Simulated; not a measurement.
# Ag, r2SCAN: a self-consistent calculation at fixed positions

Program: an electronic-structure code (development build), plane waves with its own PAW datasets. The system is an isolated atom, molecule or cluster in a periodic box.

## Input

Lengths are in Å, energies in eV and positions fractional. Keys for the starting density, mixing and convergence are left out.

```yaml
crystal:
  lattice:
    - [8.34932, 0.0, 0.0]
    - [0.0, 8.131712, 0.0]
    - [0.0, 0.0, 7.983415]
  atoms:
    - { symbol: Ag, position: [0.5, 0.5, 0.5], spin: 1.0 }
kpoints:
  mp_grid: { grid: [1, 1, 1], shift: [0.0, 0.0, 0.0] }
magnetization:
  spin_polarized: true
scf:
  occupations: { method: gaussian, width: 0.051 }
hamiltonian:
  pseudopotentials: { kind: paw }
  xc: r2scan
basis:
  ecutwfc: 500
```

## Result

- Free energy: -7601.1016 eV per cell, -7601.1016 eV per atom (its zero depends on the PAW datasets)
- Energy extrapolated to zero smearing: -7601.1016 eV per cell
- Valence electrons: 19
- k-points at the start of the run: 1
- Spin: collinear
- Total spin moment of the cell: about -1.0 μB

Electrons near each atom are the smooth valence density's integral over a sphere (radii in Å: Ag 1.40). The spheres may overlap, only waves up to 11 Å⁻¹ are summed, and the values aren't ionic charges. The spin moments are the program's own, from other spheres that don't overlap.

| Atom | Electrons | Spin moment, μB |
|---|---|---|
| Ag 1 | 17.81 | -0.98 |

Long-wave Fourier components of the smooth valence density, as its integral over the cell times exp(-iG·r), in electrons:

| h k l | d, Å | Re | Im |
|---|---|---|---|
| 1 0 0 | 8.349 | -17.9 | 0.00 |
| 0 1 0 | 8.132 | -17.8 | 0.00 |
| 0 0 1 | 7.983 | -17.8 | 0.00 |
| 1 1 0 | 5.825 | 16.8 | 0.00 |
| 1 -1 0 | 5.825 | 16.8 | 0.00 |
| 1 0 1 | 5.770 | 16.8 | 0.00 |
| 1 0 -1 | 5.770 | 16.8 | 0.00 |
| 0 1 1 | 5.697 | 16.8 | 0.00 |
| 0 1 -1 | 5.697 | 16.8 | 0.00 |
| 1 1 1 | 4.706 | -15.9 | 0.00 |
| 1 1 -1 | 4.706 | -15.9 | 0.00 |
| 1 -1 1 | 4.706 | -15.9 | 0.00 |
| 1 -1 -1 | 4.706 | -15.9 | 0.00 |
| 2 0 0 | 4.175 | 15.2 | 0.00 |

This state isn't known to be the ground state.
